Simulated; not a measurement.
# YHg2, r2SCAN: a self-consistent calculation at fixed positions

Program: an electronic-structure code (development build), plane waves with its own PAW datasets. The cell matches entry 1522355 of the Crystallography Open Database, at 1.000 times its volume per atom.

## Input

Lengths are in Å, energies in eV and positions fractional. Keys for the starting density, mixing and convergence are left out.

```yaml
crystal:
  lattice:
    - [4.77094166, 0.0, 0.0]
    - [-2.38547083, 4.13175948, 0.0]
    - [0.0, 0.0, 3.53595676]
  atoms:
    - { symbol: "Y", position: [0.0, 0.0, 0.0] }
    - { symbol: Hg, position: [0.3333, 0.6667, 0.5] }
    - { symbol: Hg, position: [0.6666, 0.3333, 0.5] }
kpoints:
  mp_grid: { grid: [4, 4, 5], shift: [0.0, 0.0, 0.0] }
magnetization:
  spin_polarized: false
scf:
  occupations: { method: tetrahedron }
  lower_state_search: "off"
hamiltonian:
  pseudopotentials: { kind: paw }
  xc: r2scan
basis:
  ecutwfc: 500
```

## Result

- Free energy: -31516.8183 eV per cell, -10505.6061 eV per atom (its zero depends on the PAW datasets)
- Valence electrons: 51
- k-points at the start of the run: 21
- Spin: not polarised

Electrons near each atom are the smooth valence density's integral over a sphere (radii in Å: Y 1.40, Hg 1.40). The spheres may overlap, only waves up to 11 Å⁻¹ are summed, and the values aren't ionic charges.

| Atom | Electrons |
|---|---|
| Y 1 | 8.76 |
| Hg 2 | 18.78 |
| Hg 3 | 18.78 |

Long-wave Fourier components of the smooth valence density, as its integral over the cell times exp(-iG·r), in electrons:

| h k l | d, Å | Re | Im |
|---|---|---|---|
| 0 1 0 | 4.132 | -8.41 | 0.00 |
| 1 0 0 | 4.132 | -8.42 | 0.00 |
| 1 -1 0 | 4.132 | -8.42 | 0.00 |
| 0 0 1 | 3.536 | -22.2 | 0.00 |
| 0 1 1 | 2.687 | 15.8 | 0.00 |
| 0 1 -1 | 2.687 | 15.8 | 0.00 |
| 1 0 1 | 2.687 | 15.8 | 0.00 |
| 1 0 -1 | 2.687 | 15.8 | 0.00 |
| 1 -1 1 | 2.687 | 15.8 | 0.00 |
| 1 -1 -1 | 2.687 | 15.8 | 0.00 |
| 1 1 0 | 2.385 | 23.5 | 0.01 |
| 1 -2 0 | 2.385 | 23.5 | 0.01 |
| 2 -1 0 | 2.385 | 23.5 | 0.01 |
| 0 2 0 | 2.066 | -5.08 | 0.00 |

This state isn't known to be the ground state.
